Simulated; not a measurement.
# MgCNi3, r2SCAN: a self-consistent calculation at fixed positions

Program: an electronic-structure code (development build), plane waves with its own PAW datasets. The cell is a slab in vacuum. It was generated, and needn't be a real material.

## Input

Lengths are in Å, energies in eV and positions fractional. Keys for the starting density, mixing and convergence are left out.

```yaml
crystal:
  lattice:
    - [3.91495, 0.0, 0.0]
    - [0.032801, 3.890097, 0.0]
    - [0.0, 0.0, 18.97907584]
  atoms:
    - { symbol: Mg, position: [0.982362, 0.013712, 0.44793626], spin: 0.0 }
    - { symbol: C, position: [0.555135, 0.525154, 0.55213836], spin: 0.0 }
    - { symbol: Ni, position: [0.520657, 0.559463, 0.44786164], spin: 2.0 }
    - { symbol: Ni, position: [0.005739, 0.516353, 0.54957667], spin: 2.0 }
    - { symbol: Ni, position: [0.503125, 0.022625, 0.54738411], spin: 2.0 }
kpoints:
  mp_grid: { grid: [5, 5, 1], shift: [0.5, 0.5, 0.0] }
magnetization:
  spin_polarized: true
scf:
  occupations: { method: fermi_dirac, width: 0.0302 }
hamiltonian:
  pseudopotentials: { kind: paw }
  xc: r2scan
efield:
  axis: 3
  dipole_correction: true
basis:
  ecutwfc: 500
```

## Result

- Free energy: -19710.5123 eV per cell, -3942.1025 eV per atom (its zero depends on the PAW datasets)
- Energy extrapolated to zero smearing: -19710.5076 eV per cell
- Valence electrons: 68
- k-points at the start of the run: 13
- Spin: collinear
- Total spin moment of the cell: about 0.4 μB

Electrons near each atom are the smooth valence density's integral over a sphere (radii in Å: Mg 1.40, C 1.06, Ni 1.38). The spheres may overlap, only waves up to 11 Å⁻¹ are summed, and the values aren't ionic charges. The spin moments are the program's own, from other spheres that don't overlap.

| Atom | Electrons | Spin moment, μB |
|---|---|---|
| Mg 1 | 8.95 | 0.00 |
| C 2 | 3.88 | 0.01 |
| Ni 3 | 17.55 | 0.07 |
| Ni 4 | 17.87 | 0.04 |
| Ni 5 | 17.80 | 0.22 |

Long-wave Fourier components of the smooth valence density, as its integral over the cell times exp(-iG·r), in electrons:

| h k l | d, Å | Re | Im |
|---|---|---|---|
| 0 0 1 | 18.979 | -64.0 | 3.09 |
| 0 0 2 | 9.489 | 52.9 | -5.87 |
| 0 0 3 | 6.326 | -36.8 | 8.04 |
| 0 0 4 | 4.745 | 18.2 | -9.37 |
| 1 0 0 | 3.915 | -9.95 | 3.63 |
| 0 1 0 | 3.890 | -9.16 | 4.73 |
| 1 0 1 | 3.834 | 10.0 | -1.75 |
| 1 0 -1 | 3.834 | 8.73 | -5.06 |
| 0 1 1 | 3.811 | 10.1 | -3.54 |
| 0 1 -1 | 3.811 | 6.96 | -5.33 |
| 0 0 5 | 3.796 | 0.05 | 9.80 |
| 1 0 2 | 3.619 | -9.06 | -0.29 |
| 1 0 -2 | 3.619 | -6.57 | 5.84 |
| 0 1 2 | 3.599 | -9.68 | 1.87 |

This state isn't known to be the ground state.
